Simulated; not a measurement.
# Ti2Ge2Sm2, r2SCAN +U: a self-consistent calculation at fixed positions

Program: an electronic-structure code (development build), plane waves with its own PAW datasets. The cell is strained, with displaced atoms. It was generated, and needn't be a real material.

## Input

Lengths are in Å, energies in eV and positions fractional. Keys for the starting density, mixing and convergence are left out.

```yaml
crystal:
  lattice:
    - [-0.013544, 4.166374, 0.014944]
    - [4.080217, -0.013544, -0.045004]
    - [2.118855, 2.048017, -7.921059]
  atoms:
    - { symbol: Ti, position: [0.492674, 0.005377, 0.999838] }
    - { symbol: Ti, position: [0.993154, 0.49675, 0.004777] }
    - { symbol: Ge, position: [0.124339, 0.12586, 0.736557] }
    - { symbol: Ge, position: [0.863599, 0.860475, 0.266164] }
    - { symbol: Sm, position: [0.311448, 0.314145, 0.355447] }
    - { symbol: Sm, position: [0.658899, 0.676194, 0.648277] }
kpoints:
  mp_grid: { grid: [5, 5, 3], shift: [0.5, 0.5, 0.5] }
magnetization:
  spin_polarized: false
scf:
  occupations: { method: fermi_dirac }
hamiltonian:
  pseudopotentials: { kind: paw }
  xc: r2scan
  hubbard:
    projectors: all-electron-ortho-atomic
    sites:
      - { species: Sm, l: f, u_eff: 4.09 }
      - { species: Ti, l: d, u_eff: 3.82 }
basis:
  ecutwfc: 500
```

## Result

- Free energy: -30115.6982 eV per cell, -5019.2830 eV per atom (its zero depends on the PAW datasets)
- Energy extrapolated to zero smearing: -30115.6176 eV per cell
- Valence electrons: 84
- k-points at the start of the run: 38
- Spin: not polarised

Electrons near each atom are the smooth valence density's integral over a sphere (radii in Å: Ti 1.40, Ge 1.40, Sm 1.40). The spheres may overlap, only waves up to 11 Å⁻¹ are summed, and the values aren't ionic charges.

| Atom | Electrons |
|---|---|
| Ti 1 | 10.61 |
| Ti 2 | 10.61 |
| Ge 3 | 13.17 |
| Ge 4 | 13.18 |
| Sm 5 | 13.85 |
| Sm 6 | 13.85 |

Eigenvalues of the Hubbard occupation matrices (for one spin):

- Ti 1 3d: 0.05 0.09 0.22 0.23 0.70
- Ti 2 3d: 0.05 0.09 0.20 0.27 0.67
- Sm 5 4f: 0.00 0.00 0.00 0.00 0.95 0.96 0.97
- Sm 6 4f: 0.00 0.00 0.00 0.00 0.95 0.96 0.97

Long-wave Fourier components of the smooth valence density, as its integral over the cell times exp(-iG·r), in electrons:

| h k l | d, Å | Re | Im |
|---|---|---|---|
| 0 0 1 | 7.904 | 2.13 | -0.09 |
| 1 0 0 | 4.036 | 5.23 | -0.40 |
| 1 0 1 | 4.022 | 5.56 | -0.64 |
| 0 1 1 | 3.971 | 4.87 | 0.13 |
| 0 0 2 | 3.952 | -10.5 | 0.01 |
| 0 1 0 | 3.929 | 5.82 | -0.10 |
| 1 0 -1 | 3.280 | 2.27 | 1.41 |
| 0 1 2 | 3.260 | 2.20 | -0.24 |
| 1 0 2 | 3.257 | 1.83 | 0.45 |
| 0 1 -1 | 3.192 | 1.84 | -0.72 |
| 1 -1 0 | 2.924 | 22.3 | 0.25 |
| 1 1 1 | 2.905 | 22.1 | 2.94 |
| 1 -1 -1 | 2.761 | -24.0 | -1.56 |
| 1 1 2 | 2.736 | -24.7 | -1.20 |

This state isn't known to be the ground state.
